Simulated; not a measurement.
# BrBi2F4Yb, PBE +U: a self-consistent calculation at fixed positions

Program: an electronic-structure code (development build), plane waves with its own PAW datasets. The cell is a known structure type with other elements put in, at an estimated volume. It was generated, and needn't be a real material.

## Input

Lengths are in Å, energies in eV and positions fractional. Keys for the starting density, mixing and convergence are left out.

```yaml
crystal:
  lattice:
    - [3.976898, 0.0, 0.0]
    - [0.0, 3.976898, 0.0]
    - [0.0, 0.0, 9.433624]
  atoms:
    - { symbol: Br, position: [0.0, 0.0, 0.5] }
    - { symbol: Bi, position: [0.5, 0.5, 0.7293] }
    - { symbol: Bi, position: [0.5, 0.5, 0.2707] }
    - { symbol: F, position: [0.5, 0.0, 0.851] }
    - { symbol: F, position: [0.0, 0.5, 0.851] }
    - { symbol: F, position: [0.5, 0.0, 0.149] }
    - { symbol: F, position: [0.0, 0.5, 0.149] }
    - { symbol: Yb, position: [0.0, 0.0, 0.0] }
kpoints:
  mp_grid: { grid: [5, 5, 2], shift: [0.5, 0.5, 0.5] }
magnetization:
  spin_polarized: false
scf:
  occupations: { method: fermi_dirac }
hamiltonian:
  pseudopotentials: { kind: paw }
  xc: pbe
  hubbard:
    projectors: all-electron-ortho-atomic
    sites: [{ species: Yb, l: f, u_eff: 5.51 }]
basis:
  ecutwfc: 420
```

## Result

- Free energy: -44606.6905 eV per cell, -5575.8363 eV per atom (its zero depends on the PAW datasets)
- Energy extrapolated to zero smearing: -44606.6052 eV per cell
- Valence electrons: 89
- k-points at the start of the run: 6
- Spin: not polarised

Electrons near each atom are the smooth valence density's integral over a sphere (radii in Å: Br 1.40, Bi 1.40, F 0.96, Yb 1.40). The spheres may overlap, only waves up to 11 Å⁻¹ are summed, and the values aren't ionic charges.

| Atom | Electrons |
|---|---|
| Br 1 | 5.98 |
| Bi 2 | 12.70 |
| Bi 3 | 12.70 |
| F 4 | 6.74 |
| F 5 | 6.74 |
| F 6 | 6.74 |
| F 7 | 6.74 |
| Yb 8 | 22.15 |

Eigenvalues of the Hubbard occupation matrices (for one spin):

- Yb 8 4f: 1.00 1.00 1.00 1.00 1.00 1.00 1.00

Long-wave Fourier components of the smooth valence density, as its integral over the cell times exp(-iG·r), in electrons:

| h k l | d, Å | Re | Im |
|---|---|---|---|
| 0 0 1 | 9.434 | 28.9 | 0.00 |
| 0 0 2 | 4.717 | -3.75 | 0.00 |
| 0 1 0 | 3.977 | 3.13 | 0.00 |
| 1 0 0 | 3.977 | 3.13 | 0.00 |
| 0 1 1 | 3.665 | 16.9 | 0.00 |
| 0 1 -1 | 3.665 | 16.9 | 0.00 |
| 1 0 1 | 3.665 | 16.9 | 0.00 |
| 1 0 -1 | 3.665 | 16.9 | 0.00 |
| 0 0 3 | 3.144 | -0.82 | 0.00 |
| 0 1 2 | 3.040 | 35.0 | 0.00 |
| 0 1 -2 | 3.040 | 35.0 | 0.00 |
| 1 0 2 | 3.040 | 35.0 | 0.00 |
| 1 0 -2 | 3.040 | 35.0 | 0.00 |
| 1 1 0 | 2.812 | 12.1 | 0.00 |

This state isn't known to be the ground state.
